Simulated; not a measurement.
# Eu2Si4Al4, a composed functional: a self-consistent calculation at fixed positions

Program: an electronic-structure code (development build), plane waves with its own PAW datasets. The cell is a crystal's, with a point defect. It was generated, and needn't be a real material.

## Input

Lengths are in Å, energies in eV and positions fractional. Keys for the starting density, mixing and convergence are left out.

```yaml
crystal:
  lattice:
    - [6.236069, 3.606834, -0.002118]
    - [-2.076089, 3.602329, 0.000696]
    - [2.077547, 3.604567, 7.216748]
  atoms:
    - { symbol: Eu, position: [0.932423, 0.992194, 0.999875] }
    - { symbol: Eu, position: [0.503602, 0.574039, 0.003349] }
    - { symbol: Si, position: [0.996247, 0.319995, 0.27061] }
    - { symbol: Si, position: [0.55981, 0.867222, 0.274477] }
    - { symbol: Si, position: [0.535798, 0.06412, 0.722104] }
    - { symbol: Al, position: [0.969172, 0.505612, 0.769511] }
    - { symbol: Al, position: [0.350619, 0.700471, 0.591765] }
    - { symbol: Si, position: [0.904449, 0.226925, 0.602473] }
    - { symbol: Al, position: [0.105345, 0.833982, 0.35044] }
    - { symbol: Al, position: [0.647823, 0.29588, 0.381817] }
kpoints:
  mp_grid: { grid: [3, 5, 3], shift: [0.5, 0.5, 0.5] }
magnetization:
  spin_polarized: false
scf:
  occupations: { method: fermi_dirac }
  lower_state_search: standard
hamiltonian:
  pseudopotentials: { kind: paw }
  xc: { exchange: r2scan, correlation: pbe }
basis:
  ecutwfc: 500
```

## Result

- Free energy: -22259.6442 eV per cell, -2225.9644 eV per atom (its zero depends on the PAW datasets)
- Energy extrapolated to zero smearing: -22259.5061 eV per cell
- Valence electrons: 62
- k-points at the start of the run: 23
- Spin: not polarised

Electrons near each atom are the smooth valence density's integral over a sphere (radii in Å: Eu 1.40, Si 1.40, Al 1.40). The spheres may overlap, only waves up to 11 Å⁻¹ are summed, and the values aren't ionic charges.

| Atom | Electrons |
|---|---|
| Eu 1 | 14.93 |
| Eu 2 | 14.73 |
| Si 3 | 3.68 |
| Si 4 | 3.68 |
| Si 5 | 3.42 |
| Al 6 | 2.57 |
| Al 7 | 2.06 |
| Si 8 | 3.44 |
| Al 9 | 2.10 |
| Al 10 | 2.40 |

Long-wave Fourier components of the smooth valence density, as its integral over the cell times exp(-iG·r), in electrons:

| h k l | d, Å | Re | Im |
|---|---|---|---|
| 0 0 1 | 7.218 | 21.4 | -1.40 |
| 1 0 0 | 6.447 | -0.32 | 9.17 |
| 1 0 1 | 6.444 | -1.33 | 5.26 |
| 1 0 -1 | 4.002 | -1.32 | 4.96 |
| 1 0 2 | 4.000 | -0.87 | 4.68 |
| 0 1 1 | 3.996 | 1.82 | 6.87 |
| 0 1 0 | 3.995 | 2.55 | 3.88 |
| 0 0 2 | 3.609 | 16.8 | -0.44 |
| 1 1 1 | 3.603 | 15.5 | 0.22 |
| 2 0 1 | 3.602 | 14.2 | 7.06 |
| 1 -1 0 | 3.599 | 14.3 | 12.2 |
| 1 1 0 | 3.224 | 17.1 | -2.14 |
| 1 1 2 | 3.224 | 20.9 | -0.25 |
| 2 0 0 | 3.224 | 21.4 | 6.58 |

This state isn't known to be the ground state.
